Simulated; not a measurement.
# H4Ca2N2, Hartree-Fock: a self-consistent calculation at fixed positions

Program: an electronic-structure code (development build), plane waves with its own PAW datasets. The cell is a known structure type with other elements put in, at an estimated volume. It was generated, and needn't be a real material.

## Input

Lengths are in Å, energies in eV and positions fractional. Keys for the starting density, mixing and convergence are left out.

```yaml
crystal:
  lattice:
    - [4.254151, 0.0, 0.0]
    - [0.0, 3.621502, 0.0]
    - [-0.583364, 0.0, 5.743141]
  atoms:
    - { symbol: H, position: [0.29, 0.04, 0.88] }
    - { symbol: H, position: [0.71, 0.54, 0.12] }
    - { symbol: H, position: [0.71, 0.96, 0.12] }
    - { symbol: H, position: [0.29, 0.46, 0.88] }
    - { symbol: Ca, position: [0.228, 0.25, 0.295] }
    - { symbol: Ca, position: [0.772, 0.75, 0.705] }
    - { symbol: "N", position: [0.289, 0.25, 0.778] }
    - { symbol: "N", position: [0.711, 0.75, 0.222] }
kpoints:
  mp_grid: { grid: [3, 4, 2], shift: [0, 0, 0] }
magnetization:
  spin_polarized: false
scf:
  occupations: { method: fermi_dirac }
hamiltonian:
  pseudopotentials: { kind: paw }
  xc: hf
basis:
  ecutwfc: 420
```

## Result

The hybrid ran on the mesh above. Its free energy and density were then corrected to a 4×5×3 mesh, by adding the change that a PBE run showed between the two meshes.

- Free energy: -4412.1888 eV per cell, -551.5236 eV per atom (its zero depends on the PAW datasets)
- Valence electrons: 34
- k-points at the start of the run: 12
- Spin: not polarised

Electrons near each atom are the smooth valence density's integral over a sphere (radii in Å: H 0.66, Ca 1.40, N 1.02). The spheres may overlap, only waves up to 11 Å⁻¹ are summed, and the values aren't ionic charges.

| Atom | Electrons |
|---|---|
| H 1 | 1.12 |
| H 2 | 1.12 |
| H 3 | 1.12 |
| H 4 | 1.12 |
| Ca 5 | 8.34 |
| Ca 6 | 8.34 |
| N 7 | 5.41 |
| N 8 | 5.41 |

Long-wave Fourier components of the smooth valence density, as its integral over the cell times exp(-iG·r), in electrons:

| h k l | d, Å | Re | Im |
|---|---|---|---|
| 0 0 1 | 5.743 | -0.56 | 0.00 |
| 1 0 0 | 4.232 | -0.85 | 0.00 |
| 1 0 -1 | 3.584 | 1.58 | 0.00 |
| 1 0 1 | 3.254 | -3.56 | 0.00 |
| 0 1 1 | 3.063 | -3.08 | 0.00 |
| 0 1 -1 | 3.063 | 3.08 | 0.00 |
| 0 0 2 | 2.872 | -15.3 | 0.00 |
| 1 1 0 | 2.752 | -17.1 | 0.00 |
| 1 -1 0 | 2.752 | 17.1 | 0.00 |
| 1 1 -1 | 2.548 | 4.09 | 0.00 |
| 1 -1 -1 | 2.548 | -4.09 | 0.00 |
| 1 0 -2 | 2.496 | -8.60 | 0.00 |
| 1 1 1 | 2.420 | -1.48 | 0.00 |
| 1 -1 1 | 2.420 | 1.48 | 0.00 |

This state isn't known to be the ground state.
